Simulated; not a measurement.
# O12Ti4B4, r2SCAN +U: a self-consistent calculation at fixed positions

Program: an electronic-structure code (development build), plane waves with its own PAW datasets. The cell is strained, with displaced atoms. It was generated, and needn't be a real material.

## Input

Lengths are in Å, energies in eV and positions fractional. Keys for the starting density, mixing and convergence are left out.

```yaml
crystal:
  lattice:
    - [4.615294, 2.76578, -4.943676]
    - [-2.256652, 4.023513, -0.01994]
    - [2.4218, 1.411966, 5.066446]
  atoms:
    - { symbol: O, position: [0.102601, 0.339987, 0.850571], spin: 0.0 }
    - { symbol: O, position: [0.607612, 0.858547, 0.355555], spin: 0.0 }
    - { symbol: O, position: [0.406731, 0.350844, 0.161967], spin: 0.0 }
    - { symbol: O, position: [0.893993, 0.853696, 0.6544], spin: 0.0 }
    - { symbol: O, position: [0.253387, 0.796857, 0.004542], spin: 0.0 }
    - { symbol: O, position: [0.750785, 0.285939, 0.505416], spin: 0.0 }
    - { symbol: O, position: [0.391349, 0.148195, 0.644514], spin: 0.0 }
    - { symbol: O, position: [0.890434, 0.639199, 0.1499], spin: 0.0 }
    - { symbol: O, position: [0.105899, 0.149228, 0.351352], spin: 0.0 }
    - { symbol: O, position: [0.603816, 0.646045, 0.854555], spin: 0.0 }
    - { symbol: O, position: [0.248281, 0.716933, 0.495459], spin: 0.0 }
    - { symbol: O, position: [0.756686, 0.195451, 0.997406], spin: 0.0 }
    - { symbol: Ti, position: [0.996893, 0.003183, 0.999424], spin: 1.0 }
    - { symbol: Ti, position: [0.493007, 0.493872, 0.489259], spin: 1.0 }
    - { symbol: Ti, position: [0.002876, 0.495738, 0.494479], spin: 1.0 }
    - { symbol: Ti, position: [0.500369, 0.005482, 0.009683], spin: 1.0 }
    - { symbol: B, position: [0.254976, 0.508016, 0.004504], spin: 0.0 }
    - { symbol: B, position: [0.749117, 0.994728, 0.503485], spin: 0.0 }
    - { symbol: B, position: [0.252495, 0.003943, 0.503853], spin: 0.0 }
    - { symbol: B, position: [0.750265, 0.504849, 0.995619], spin: 0.0 }
kpoints:
  mp_grid: { grid: [3, 4, 3], shift: [0.0, 0.5, 0.0] }
magnetization:
  spin_polarized: true
scf:
  occupations: { method: fermi_dirac }
hamiltonian:
  pseudopotentials: { kind: paw }
  xc: r2scan
  hubbard:
    projectors: all-electron-ortho-atomic
    sites:
      - { species: Ti, l: d, u_eff: 1.13 }
      - { species: O, l: p, u_eff: 5.9 }
basis:
  ecutwfc: 500
```

## Result

- Free energy: -17462.2697 eV per cell, -873.1135 eV per atom (its zero depends on the PAW datasets)
- Energy extrapolated to zero smearing: -17462.2691 eV per cell
- Valence electrons: 132
- k-points at the start of the run: 18
- Spin: collinear
- Total spin moment of the cell: about 4.0 μB

Electrons near each atom are the smooth valence density's integral over a sphere (radii in Å: O 0.95, Ti 1.40, B 1.15). The spheres may overlap, only waves up to 11 Å⁻¹ are summed, and the values aren't ionic charges. The spin moments are the program's own, from other spheres that don't overlap.

| Atom | Electrons | Spin moment, μB |
|---|---|---|
| O 1 | 5.93 | -0.01 |
| O 2 | 6.05 | -0.01 |
| O 3 | 6.02 | -0.01 |
| O 4 | 6.04 | 0.00 |
| O 5 | 6.07 | 0.00 |
| O 6 | 6.05 | -0.01 |
| O 7 | 6.05 | 0.00 |
| O 8 | 6.04 | 0.00 |
| O 9 | 6.04 | -0.01 |
| O 10 | 6.04 | 0.00 |
| O 11 | 6.08 | -0.01 |
| O 12 | 6.01 | -0.01 |
| Ti 13 | 11.17 | 0.71 |
| Ti 14 | 11.09 | 0.73 |
| Ti 15 | 11.00 | 0.75 |
| Ti 16 | 11.03 | 0.75 |
| B 17 | 4.79 | 0.00 |
| B 18 | 5.65 | 0.00 |
| B 19 | 5.70 | 0.00 |
| B 20 | 5.33 | 0.00 |

Long-wave Fourier components of the smooth valence density, as its integral over the cell times exp(-iG·r), in electrons:

| h k l | d, Å | Re | Im |
|---|---|---|---|
| 1 0 0 | 7.099 | -0.09 | 0.14 |
| 0 0 1 | 5.627 | -0.48 | -1.71 |
| 1 0 -1 | 5.024 | 0.86 | -0.10 |
| 0 1 0 | 4.612 | 1.38 | -1.52 |
| 1 0 1 | 3.977 | -0.26 | 2.82 |
| 1 1 0 | 3.914 | -0.09 | 0.04 |
| 1 -1 0 | 3.822 | 0.63 | 0.56 |
| 0 1 1 | 3.585 | 17.8 | 1.52 |
| 2 0 0 | 3.550 | 16.5 | 1.28 |
| 0 1 -1 | 3.549 | 17.3 | -0.38 |
| 1 1 -1 | 3.413 | 0.10 | -1.53 |
| 2 0 -1 | 3.384 | 0.71 | 1.81 |
| 1 -1 -1 | 3.382 | 0.65 | -0.67 |
| 1 1 1 | 3.045 | 1.01 | -0.84 |

This state isn't known to be the ground state.
